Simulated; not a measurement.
# GeGa4O8, a composed functional: a self-consistent calculation at fixed positions

Program: an electronic-structure code (development build), plane waves with its own PAW datasets. The cell is disordered. It was generated, and needn't be a real material.

## Input

Lengths are in Å, energies in eV and positions fractional. Keys for the starting density, mixing and convergence are left out.

```yaml
crystal:
  lattice:
    - [4.963669, -0.12456, 0.373567]
    - [0.227731, 5.563282, 0.197792]
    - [-0.302614, -0.10686, 5.225363]
  atoms:
    - { symbol: Ge, position: [0.987081, 0.561878, 0.877299] }
    - { symbol: Ga, position: [0.283018, 0.826606, 0.183203] }
    - { symbol: Ga, position: [0.373097, 0.211459, 0.473022] }
    - { symbol: Ga, position: [0.766642, 0.044772, 0.925136] }
    - { symbol: Ga, position: [0.407742, 0.780469, 0.693741] }
    - { symbol: O, position: [0.683056, 0.897779, 0.372956] }
    - { symbol: O, position: [0.215803, 0.118804, 0.87887] }
    - { symbol: O, position: [0.128676, 0.555351, 0.468259] }
    - { symbol: O, position: [0.905877, 0.393581, 0.253807] }
    - { symbol: O, position: [0.663187, 0.625958, 0.166036] }
    - { symbol: O, position: [0.976187, 0.083116, 0.306076] }
    - { symbol: O, position: [0.911622, 0.27532, 0.590146] }
    - { symbol: O, position: [0.756959, 0.586785, 0.510401] }
kpoints:
  mp_grid: { grid: [4, 3, 4], shift: [0.0, 0.0, 0.0] }
magnetization:
  spin_polarized: false
scf:
  occupations: { method: tetrahedron }
  lower_state_search: "off"
hamiltonian:
  pseudopotentials: { kind: paw }
  xc: { exchange: r2scan, correlation: pbe }
basis:
  ecutwfc: 500
```

## Result

- Free energy: -23978.1177 eV per cell, -1844.4706 eV per atom (its zero depends on the PAW datasets)
- Valence electrons: 114
- k-points at the start of the run: 26
- Spin: not polarised

Electrons near each atom are the smooth valence density's integral over a sphere (radii in Å: Ge 1.40, Ga 1.40, O 0.95). The spheres may overlap, only waves up to 11 Å⁻¹ are summed, and the values aren't ionic charges.

| Atom | Electrons |
|---|---|
| Ge 1 | 12.82 |
| Ga 2 | 12.02 |
| Ga 3 | 11.72 |
| Ga 4 | 11.78 |
| Ga 5 | 12.05 |
| O 6 | 5.48 |
| O 7 | 5.54 |
| O 8 | 5.57 |
| O 9 | 5.46 |
| O 10 | 5.52 |
| O 11 | 5.52 |
| O 12 | 5.51 |
| O 13 | 5.46 |

Long-wave Fourier components of the smooth valence density, as the integral over the cell of the density times exp(-iG·r), in electrons:

| h k l | d, Å | Re | Im |
|---|---|---|---|
| 0 1 0 | 5.570 | 4.17 | 8.28 |
| 0 0 1 | 5.234 | -6.07 | -1.18 |
| 1 0 0 | 4.978 | 8.06 | -0.61 |
| 0 1 1 | 3.838 | 7.09 | 5.85 |
| 0 1 -1 | 3.791 | 5.94 | 10.9 |
| 1 1 0 | 3.746 | -11.2 | -15.1 |
| 1 -1 0 | 3.678 | -18.8 | 6.80 |
| 1 0 1 | 3.639 | 10.4 | 6.40 |
| 1 0 -1 | 3.576 | 8.45 | 5.38 |
| 1 1 1 | 3.078 | 3.23 | -3.31 |
| 1 -1 1 | 3.016 | -11.3 | -4.94 |
| 1 1 -1 | 3.015 | 11.8 | 8.87 |
| 1 -1 -1 | 3.003 | -1.32 | 8.80 |
| 0 2 0 | 2.785 | -1.09 | -13.8 |

This state isn't known to be the ground state.
